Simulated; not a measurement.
# P6Sr2, a composed functional: a self-consistent calculation at fixed positions

Program: an electronic-structure code (development build), plane waves with its own PAW datasets. The cell is strained, with displaced atoms. It was generated, and needn't be a real material.

## Input

Lengths are in Å, energies in eV and positions fractional. Keys for the starting density, mixing and convergence are left out.

```yaml
crystal:
  lattice:
    - [4.627451, 3.680899, -0.004433]
    - [4.589431, -3.63291, 0.03083]
    - [2.253752, 0.03707, -5.295065]
  atoms:
    - { symbol: P, position: [0.986488, 0.001751, 0.708833] }
    - { symbol: P, position: [0.006901, 0.973303, 0.32723] }
    - { symbol: Sr, position: [0.330137, 0.330818, 0.844883] }
    - { symbol: Sr, position: [0.673264, 0.632604, 0.162027] }
    - { symbol: P, position: [0.395367, 0.885269, 0.701127] }
    - { symbol: P, position: [0.101882, 0.61078, 0.297304] }
    - { symbol: P, position: [0.602188, 0.124706, 0.311926] }
    - { symbol: P, position: [0.87896, 0.396971, 0.681501] }
kpoints:
  mp_grid: { grid: [3, 3, 4], shift: [0.5, 0.0, 0.0] }
magnetization:
  spin_polarized: false
scf:
  occupations: { method: gaussian, width: 0.0607 }
  lower_state_search: "off"
hamiltonian:
  pseudopotentials: { kind: paw }
  xc: { exchange: { pbe: 0.58, slater: 0.42 }, correlation: lda }
basis:
  ecutwfc: 420
```

## Result

- Free energy: -11572.1153 eV per cell, -1446.5144 eV per atom (its zero depends on the PAW datasets)
- Energy extrapolated to zero smearing: -11572.1153 eV per cell
- Valence electrons: 50
- k-points at the start of the run: 19
- Spin: not polarised

Electrons near each atom are the smooth valence density's integral over a sphere (radii in Å: P 1.39, Sr 1.40). The spheres may overlap, only waves up to 11 Å⁻¹ are summed, and the values aren't ionic charges.

| Atom | Electrons |
|---|---|
| P 1 | 4.70 |
| P 2 | 4.79 |
| Sr 3 | 8.08 |
| Sr 4 | 8.09 |
| P 5 | 4.50 |
| P 6 | 4.74 |
| P 7 | 4.49 |
| P 8 | 4.62 |

Long-wave Fourier components of the smooth valence density, as its integral over the cell times exp(-iG·r), in electrons:

| h k l | d, Å | Re | Im |
|---|---|---|---|
| 1 0 0 | 5.557 | -0.12 | 0.54 |
| 0 1 0 | 5.525 | -1.83 | -0.47 |
| 0 0 1 | 5.301 | 0.44 | 0.04 |
| 1 0 1 | 4.464 | 3.73 | -0.85 |
| 0 1 1 | 4.404 | 3.01 | 1.15 |
| 1 1 0 | 4.245 | -1.89 | -0.02 |
| 1 1 1 | 4.207 | -2.85 | -0.80 |
| 1 -1 0 | 3.657 | 5.93 | -2.38 |
| 0 1 -1 | 3.428 | -12.0 | -1.64 |
| 1 0 -1 | 3.415 | -11.7 | -0.35 |
| 1 -1 1 | 3.024 | 4.48 | -0.09 |
| 1 -1 -1 | 2.997 | 8.01 | -0.48 |
| 1 1 -1 | 2.821 | -2.49 | 0.36 |
| 2 1 1 | 2.815 | 3.32 | 0.76 |

This state isn't known to be the ground state.
